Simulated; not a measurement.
# Ge4Eu4In2, PBE: a self-consistent calculation at fixed positions

Program: an electronic-structure code (development build), plane waves with its own PAW datasets. The cell is a crystal's, with a point defect. It was generated, and needn't be a real material.

## Input

Lengths are in Å, energies in eV and positions fractional. Keys for the starting density, mixing and convergence are left out.

```yaml
crystal:
  lattice:
    - [7.504699, 0.011515, -0.014208]
    - [0.011515, 7.525123, -0.007149]
    - [-0.008197, -0.004125, 4.325506]
  atoms:
    - { symbol: Ge, position: [0.372435, 0.925743, 0.048355] }
    - { symbol: Ge, position: [0.089805, 0.394624, 0.039511] }
    - { symbol: Ge, position: [0.629378, 0.088589, 0.978521] }
    - { symbol: Ge, position: [0.890746, 0.6516, 0.99468] }
    - { symbol: Eu, position: [0.146024, 0.697952, 0.491309] }
    - { symbol: Eu, position: [0.343593, 0.148471, 0.488929] }
    - { symbol: Eu, position: [0.831032, 0.338041, 0.626124] }
    - { symbol: In, position: [0.700184, 0.83054, 0.478776] }
    - { symbol: In, position: [0.977056, 0.972956, 0.960926] }
    - { symbol: Eu, position: [0.493613, 0.515755, 0.952202] }
kpoints:
  mp_grid: { grid: [3, 3, 4], shift: [0.0, 0.0, 0.5] }
magnetization:
  spin_polarized: false
scf:
  occupations: { method: fermi_dirac }
  lower_state_search: "off"
hamiltonian:
  pseudopotentials: { kind: paw }
  xc: pbe
basis:
  ecutwfc: 420
```

## Result

- Free energy: -63417.8236 eV per cell, -6341.7824 eV per atom (its zero depends on the PAW datasets)
- Energy extrapolated to zero smearing: -63416.2168 eV per cell
- Valence electrons: 150
- k-points at the start of the run: 18
- Spin: not polarised

Electrons near each atom are the smooth valence density's integral over a sphere (radii in Å: Ge 1.40, Eu 1.40, In 1.40). The spheres may overlap, only waves up to 11 Å⁻¹ are summed, and the values aren't ionic charges.

| Atom | Electrons |
|---|---|
| Ge 1 | 13.21 |
| Ge 2 | 13.05 |
| Ge 3 | 13.12 |
| Ge 4 | 13.23 |
| Eu 5 | 14.82 |
| Eu 6 | 14.89 |
| Eu 7 | 14.88 |
| In 8 | 11.42 |
| In 9 | 11.60 |
| Eu 10 | 14.76 |

Long-wave Fourier components of the smooth valence density, as its integral over the cell times exp(-iG·r), in electrons:

| h k l | d, Å | Re | Im |
|---|---|---|---|
| 0 1 0 | 7.525 | 3.18 | 4.55 |
| 1 0 0 | 7.505 | 4.14 | 2.13 |
| 1 1 0 | 5.322 | -16.1 | 5.53 |
| 1 -1 0 | 5.306 | -17.3 | -10.2 |
| 0 0 1 | 4.325 | 23.1 | 7.80 |
| 0 2 0 | 3.763 | 7.75 | -0.06 |
| 1 0 -1 | 3.754 | 11.1 | 3.01 |
| 0 1 -1 | 3.753 | -9.37 | 7.40 |
| 2 0 0 | 3.752 | 5.22 | 8.29 |
| 0 1 1 | 3.747 | 5.79 | -4.90 |
| 1 0 1 | 3.741 | -13.8 | 8.04 |
| 1 2 0 | 3.368 | -19.4 | 7.45 |
| 1 1 -1 | 3.363 | -0.17 | -12.2 |
| 2 1 0 | 3.362 | -5.15 | 6.56 |

This state isn't known to be the ground state.
